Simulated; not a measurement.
# Ru3Zr3Si3, BLYP: a self-consistent calculation at fixed positions

Program: an electronic-structure code (development build), plane waves with its own PAW datasets. The cell is disordered. It was generated, and needn't be a real material.

## Input

Lengths are in Å, energies in eV and positions fractional. Keys for the starting density, mixing and convergence are left out.

```yaml
crystal:
  lattice:
    - [5.74316, 0.256497, 0.526315]
    - [-0.831067, 5.273697, -0.076505]
    - [-0.229562, -0.87827, 5.277178]
  atoms:
    - { symbol: Ru, position: [0.497138, 0.429513, 0.747908] }
    - { symbol: Ru, position: [0.84703, 0.217342, 0.019551] }
    - { symbol: Ru, position: [0.263602, 0.502488, 0.175844] }
    - { symbol: Zr, position: [0.938858, 0.368979, 0.545186] }
    - { symbol: Zr, position: [0.879216, 0.82262, 0.324003] }
    - { symbol: Zr, position: [0.152072, 0.842908, 0.854819] }
    - { symbol: Si, position: [0.486694, 0.917793, 0.172799] }
    - { symbol: Si, position: [0.576804, 0.910234, 0.688023] }
    - { symbol: Si, position: [0.269897, 0.082983, 0.486182] }
kpoints:
  mp_grid: { grid: [3, 4, 4], shift: [0.0, 0.0, 0.5] }
magnetization:
  spin_polarized: false
scf:
  occupations: { method: fermi_dirac }
  lower_state_search: "off"
hamiltonian:
  pseudopotentials: { kind: paw }
  xc: blyp
basis:
  ecutwfc: 420
```

## Result

- Free energy: -32182.9616 eV per cell, -3575.8846 eV per atom (its zero depends on the PAW datasets)
- Energy extrapolated to zero smearing: -32182.8118 eV per cell
- Valence electrons: 96
- k-points at the start of the run: 24
- Spin: not polarised

Electrons near each atom are the smooth valence density's integral over a sphere (radii in Å: Ru 1.40, Zr 1.40, Si 1.40). The spheres may overlap, only waves up to 11 Å⁻¹ are summed, and the values aren't ionic charges.

| Atom | Electrons |
|---|---|
| Ru 1 | 15.11 |
| Ru 2 | 15.13 |
| Ru 3 | 15.09 |
| Zr 4 | 10.28 |
| Zr 5 | 10.34 |
| Zr 6 | 10.32 |
| Si 7 | 3.85 |
| Si 8 | 3.61 |
| Si 9 | 4.00 |

Long-wave Fourier components of the smooth valence density, as its integral over the cell times exp(-iG·r), in electrons:

| h k l | d, Å | Re | Im |
|---|---|---|---|
| 1 0 0 | 5.735 | 8.70 | -2.10 |
| 0 0 1 | 5.276 | 9.36 | 1.26 |
| 0 1 0 | 5.232 | -13.0 | -8.03 |
| 1 -1 0 | 4.090 | -1.19 | 9.87 |
| 0 1 -1 | 4.068 | -4.60 | -2.29 |
| 1 0 1 | 3.925 | -1.52 | -14.3 |
| 1 0 -1 | 3.842 | 1.05 | 7.83 |
| 1 1 0 | 3.674 | 20.1 | 9.66 |
| 1 -1 1 | 3.486 | 9.87 | 9.60 |
| 0 1 1 | 3.440 | 7.41 | -5.56 |
| 1 1 -1 | 3.172 | 6.99 | -8.63 |
| 1 -1 -1 | 3.027 | -20.9 | 6.25 |
| 1 1 1 | 2.879 | 25.0 | 15.5 |
| 2 0 0 | 2.868 | -0.01 | 14.4 |

This state isn't known to be the ground state.
